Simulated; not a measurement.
# RbNbO3, PBE with spin-orbit coupling: a self-consistent calculation at fixed positions

Program: an electronic-structure code (development build), plane waves with its own PAW datasets. The cell is strained, with displaced atoms. It was generated, and needn't be a real material.

## Input

Lengths are in Å, energies in eV and positions fractional. Keys for the starting density, mixing and convergence are left out.

```yaml
crystal:
  lattice:
    - [-3.957752, 0.047546, -0.027381]
    - [0.054759, -2.906308, 2.910566]
    - [-0.01455, 2.937875, 2.941902]
  atoms:
    - { symbol: Rb, position: [0.004359, 0.02713, 0.03036] }
    - { symbol: Nb, position: [0.517058, 0.493308, 0.497658], spin: 1, spin_axis: [-0.0035, 0.70662, 0.70759] }
    - { symbol: O, position: [0.002101, 0.545041, 0.545493] }
    - { symbol: O, position: [0.484953, 0.053876, 0.537539] }
    - { symbol: O, position: [0.503579, 0.533887, 0.076426] }
kpoints:
  mp_grid: { grid: [5, 5, 4], shift: [0.0, 0.5, 0.0] }
magnetization:
  noncollinear: true
  spin_orbit: true
scf:
  occupations: { method: fermi_dirac }
hamiltonian:
  pseudopotentials: { kind: paw_fr }
  xc: pbe
basis:
  ecutwfc: 420
```

## Result

- Free energy: -9528.0485 eV per cell, -1905.6097 eV per atom (its zero depends on the PAW datasets)
- Energy extrapolated to zero smearing: -9528.0485 eV per cell
- Valence electrons: 40
- k-points at the start of the run: 100
- Spin: spinor wavefunctions, with every site's spin moment under 0.01 μB

Electrons near each atom are the smooth valence density's integral over a sphere (radii in Å: Rb 1.40, Nb 1.40, O 0.95). The spheres may overlap, only waves up to 11 Å⁻¹ are summed, and the values aren't ionic charges.

| Atom | Electrons |
|---|---|
| Rb 1 | 7.57 |
| Nb 2 | 12.43 |
| O 3 | 5.76 |
| O 4 | 5.77 |
| O 5 | 5.81 |

Long-wave Fourier components of the smooth valence density, as the integral over the cell of the density times exp(-iG·r), in electrons:

| h k l | d, Å | Re | Im |
|---|---|---|---|
| 0 0 1 | 4.157 | -8.54 | -0.99 |
| 0 1 0 | 4.112 | -8.17 | -0.56 |
| 1 0 0 | 3.957 | -7.88 | 0.32 |
| 0 1 1 | 2.926 | 6.89 | 1.89 |
| 0 1 -1 | 2.921 | 6.23 | -0.45 |
| 1 -1 0 | 2.890 | 6.31 | -2.65 |
| 1 0 1 | 2.876 | 6.47 | 1.40 |
| 1 0 -1 | 2.856 | 6.12 | -1.90 |
| 1 1 0 | 2.814 | 5.78 | 0.19 |
| 1 -1 1 | 2.378 | 8.89 | 0.14 |
| 1 -1 -1 | 2.368 | 6.73 | 8.43 |
| 1 1 1 | 2.337 | 6.73 | -6.99 |
| 1 1 -1 | 2.324 | 8.73 | 1.20 |
| 0 0 2 | 2.079 | 13.3 | -6.52 |

This state isn't known to be the ground state.
